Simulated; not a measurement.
# Bi2Ag2Cs4, a composed functional: a self-consistent calculation at fixed positions

Program: an electronic-structure code (development build), plane waves with its own PAW datasets. The cell is a known structure type with other elements put in, at an estimated volume, with no exact symmetry. It was generated, and needn't be a real material.

## Input

Lengths are in Å, energies in eV and positions fractional. Keys for the starting density, mixing and convergence are left out.

```yaml
crystal:
  lattice:
    - [5.69810923, 4.63450392, 0.07771839]
    - [5.55198118, -4.45036234, 0.05711564]
    - [-0.08082395, -0.01556255, -6.48256592]
  atoms:
    - { symbol: Bi, position: [0.243286, 0.752564, 0.738664] }
    - { symbol: Bi, position: [0.766367, 0.218151, 0.252841] }
    - { symbol: Ag, position: [0.502921, 0.484157, 0.983999] }
    - { symbol: Ag, position: [0.510384, 0.491451, 0.511893] }
    - { symbol: Cs, position: [0.693004, 0.977869, 0.747048] }
    - { symbol: Cs, position: [0.312582, 0.00219, 0.240202] }
    - { symbol: Cs, position: [0.980159, 0.668465, 0.257365] }
    - { symbol: Cs, position: [0.009819, 0.33141, 0.765385] }
kpoints:
  mp_grid: { grid: [3, 3, 3], shift: [0.0, 0.5, 0.5] }
magnetization:
  spin_polarized: false
scf:
  occupations: { method: fermi_dirac }
  lower_state_search: "off"
hamiltonian:
  pseudopotentials: { kind: paw }
  xc: { exchange: rpw86, correlation: pbe }
basis:
  ecutwfc: 420
```

## Result

- Free energy: -63142.5992 eV per cell, -7892.8249 eV per atom (its zero depends on the PAW datasets)
- Energy extrapolated to zero smearing: -63142.5981 eV per cell
- Valence electrons: 104
- k-points at the start of the run: 14
- Spin: not polarised

Electrons near each atom are the smooth valence density's integral over a sphere (radii in Å: Bi 1.40, Ag 1.40, Cs 1.40). The spheres may overlap, only waves up to 11 Å⁻¹ are summed, and the values aren't ionic charges.

| Atom | Electrons |
|---|---|
| Bi 1 | 12.94 |
| Bi 2 | 12.92 |
| Ag 3 | 17.96 |
| Ag 4 | 17.97 |
| Cs 5 | 6.68 |
| Cs 6 | 6.68 |
| Cs 7 | 6.68 |
| Cs 8 | 6.68 |

Long-wave Fourier components of the smooth valence density, as its integral over the cell times exp(-iG·r), in electrons:

| h k l | d, Å | Re | Im |
|---|---|---|---|
| 1 0 0 | 7.179 | -24.3 | 1.96 |
| 0 1 0 | 6.955 | -24.9 | -1.56 |
| 0 0 1 | 6.481 | -0.56 | 2.97 |
| 1 1 0 | 5.622 | 45.7 | 2.22 |
| 1 0 -1 | 4.856 | -13.5 | 2.71 |
| 0 1 -1 | 4.770 | 13.9 | 2.87 |
| 1 0 1 | 4.766 | 13.7 | -3.92 |
| 0 1 1 | 4.714 | -13.6 | -6.94 |
| 1 -1 0 | 4.541 | 1.75 | -0.90 |
| 1 1 -1 | 4.299 | -1.10 | -2.15 |
| 1 1 1 | 4.196 | -1.35 | 2.97 |
| 1 -1 -1 | 3.726 | 12.7 | -2.27 |
| 1 -1 1 | 3.712 | -11.3 | 2.74 |
| 2 0 0 | 3.590 | 11.6 | -0.54 |

This state isn't known to be the ground state.
